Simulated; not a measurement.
# Rh4P12, r2SCAN: a self-consistent calculation at fixed positions

Program: an electronic-structure code (development build), plane waves with its own PAW datasets. The cell is a known structure type with other elements put in, at an estimated volume. It was generated, and needn't be a real material.

## Input

Lengths are in Å, energies in eV and positions fractional. Keys for the starting density, mixing and convergence are left out.

```yaml
crystal:
  lattice:
    - [-4.073041, 4.073041, 4.073041]
    - [4.073041, -4.073041, 4.073041]
    - [4.073041, 4.073041, -4.073041]
  atoms:
    - { symbol: Rh, position: [0.5, 0.5, 0.5] }
    - { symbol: Rh, position: [0.0, 0.0, 0.5] }
    - { symbol: Rh, position: [0.5, 0.0, 0.0] }
    - { symbol: Rh, position: [0.0, 0.5, 0.0] }
    - { symbol: P, position: [0.4942, 0.1459, 0.3483] }
    - { symbol: P, position: [0.7976, 0.1459, 0.6517] }
    - { symbol: P, position: [0.5058, 0.8541, 0.6517] }
    - { symbol: P, position: [0.2024, 0.8541, 0.3483] }
    - { symbol: P, position: [0.3483, 0.4942, 0.1459] }
    - { symbol: P, position: [0.6517, 0.7976, 0.1459] }
    - { symbol: P, position: [0.6517, 0.5058, 0.8541] }
    - { symbol: P, position: [0.3483, 0.2024, 0.8541] }
    - { symbol: P, position: [0.1459, 0.3483, 0.4942] }
    - { symbol: P, position: [0.1459, 0.6517, 0.7976] }
    - { symbol: P, position: [0.8541, 0.6517, 0.5058] }
    - { symbol: P, position: [0.8541, 0.3483, 0.2024] }
kpoints:
  mp_grid: { grid: [3, 3, 3], shift: [0.5, 0.5, 0.5] }
magnetization:
  spin_polarized: false
scf:
  occupations: { method: fermi_dirac }
  lower_state_search: "off"
hamiltonian:
  pseudopotentials: { kind: paw }
  xc: r2scan
basis:
  ecutwfc: 500
```

## Result

- Free energy: -34780.8856 eV per cell, -2173.8053 eV per atom (its zero depends on the PAW datasets)
- Energy extrapolated to zero smearing: -34780.8832 eV per cell
- Valence electrons: 128
- k-points at the start of the run: 4
- Spin: not polarised

Electrons near each atom are the smooth valence density's integral over a sphere (radii in Å: Rh 1.40, P 1.39). The spheres may overlap, only waves up to 11 Å⁻¹ are summed, and the values aren't ionic charges.

| Atom | Electrons |
|---|---|
| Rh 1 | 16.82 |
| Rh 2 | 16.82 |
| Rh 3 | 16.82 |
| Rh 4 | 16.82 |
| P 5 | 4.68 |
| P 6 | 4.68 |
| P 7 | 4.68 |
| P 8 | 4.68 |
| P 9 | 4.68 |
| P 10 | 4.68 |
| P 11 | 4.68 |
| P 12 | 4.68 |
| P 13 | 4.68 |
| P 14 | 4.68 |
| P 15 | 4.68 |
| P 16 | 4.68 |

Long-wave Fourier components of the smooth valence density, as its integral over the cell times exp(-iG·r), in electrons:

| h k l | d, Å | Re | Im |
|---|---|---|---|
| 0 0 1 | 5.760 | -4.82 | 0.00 |
| 0 1 0 | 5.760 | -4.82 | 0.00 |
| 0 1 -1 | 5.760 | -4.82 | 0.00 |
| 1 0 0 | 5.760 | -4.82 | 0.00 |
| 1 0 -1 | 5.760 | -4.82 | 0.00 |
| 1 -1 0 | 5.760 | -4.82 | 0.00 |
| 1 1 -1 | 4.073 | -47.8 | 0.00 |
| 1 -1 1 | 4.073 | -47.8 | 0.00 |
| 1 -1 -1 | 4.073 | -47.8 | 0.00 |
| 0 1 1 | 3.326 | -3.45 | 0.00 |
| 0 1 -2 | 3.326 | -3.45 | 0.00 |
| 0 2 -1 | 3.326 | -3.45 | 0.00 |
| 1 0 1 | 3.326 | -3.45 | 0.00 |
| 1 0 -2 | 3.326 | -3.45 | 0.00 |

This state isn't known to be the ground state.
